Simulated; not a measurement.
# Er2As2Pd2, r2SCAN: a self-consistent calculation at fixed positions

Program: an electronic-structure code (development build), plane waves with its own PAW datasets. The cell is a known structure type with other elements put in, at an estimated volume. It was generated, and needn't be a real material.

## Input

Lengths are in Å, energies in eV and positions fractional. Keys for the starting density, mixing and convergence are left out.

```yaml
crystal:
  lattice:
    - [2.100459, 3.638102, 0.0]
    - [-2.100459, 3.638102, 0.0]
    - [0.0, 0.0, 7.541375]
  atoms:
    - { symbol: Er, position: [0.0, 0.0, 0.0] }
    - { symbol: Er, position: [0.0, 0.0, 0.5] }
    - { symbol: As, position: [0.3333, 0.3334, 0.25] }
    - { symbol: As, position: [0.6666, 0.6667, 0.75] }
    - { symbol: Pd, position: [0.3333, 0.3334, 0.75] }
    - { symbol: Pd, position: [0.6666, 0.6667, 0.25] }
kpoints:
  mp_grid: { grid: [5, 5, 3], shift: [0.0, 0.0, 0.0] }
magnetization:
  spin_polarized: false
scf:
  occupations: { method: fermi_dirac }
  lower_state_search: standard
hamiltonian:
  pseudopotentials: { kind: paw }
  xc: r2scan
basis:
  ecutwfc: 500
```

## Result

- Free energy: -47901.1940 eV per cell, -7983.5323 eV per atom (its zero depends on the PAW datasets)
- Energy extrapolated to zero smearing: -47900.8152 eV per cell
- Valence electrons: 110
- k-points at the start of the run: 18
- Spin: not polarised

Electrons near each atom are the smooth valence density's integral over a sphere (radii in Å: Er 1.40, As 1.40, Pd 1.40). The spheres may overlap, only waves up to 11 Å⁻¹ are summed, and the values aren't ionic charges.

| Atom | Electrons |
|---|---|
| Er 1 | 19.97 |
| Er 2 | 19.97 |
| As 3 | 14.49 |
| As 4 | 14.49 |
| Pd 5 | 17.64 |
| Pd 6 | 17.64 |

Long-wave Fourier components of the smooth valence density, as the integral over the cell of the density times exp(-iG·r), in electrons:

| h k l | d, Å | Re | Im |
|---|---|---|---|
| 0 0 2 | 3.771 | -17.1 | 0.00 |
| 1 1 0 | 3.638 | 7.76 | 0.00 |
| 0 1 0 | 3.638 | 7.74 | 0.01 |
| 1 0 0 | 3.638 | 7.74 | -0.01 |
| 1 1 1 | 3.277 | -3.11 | 0.00 |
| 1 1 -1 | 3.277 | 3.11 | 0.00 |
| 0 1 1 | 3.277 | 3.11 | 0.00 |
| 0 1 -1 | 3.277 | -3.11 | 0.00 |
| 1 0 1 | 3.277 | 3.11 | 0.00 |
| 1 0 -1 | 3.277 | -3.11 | 0.00 |
| 1 1 2 | 2.618 | 45.9 | 0.00 |
| 1 1 -2 | 2.618 | 45.9 | 0.00 |
| 0 1 2 | 2.618 | 45.9 | -0.01 |
| 0 1 -2 | 2.618 | 45.9 | -0.01 |

This state isn't known to be the ground state. Spin polarisation was switched off, and a magnetic state may lie much lower.
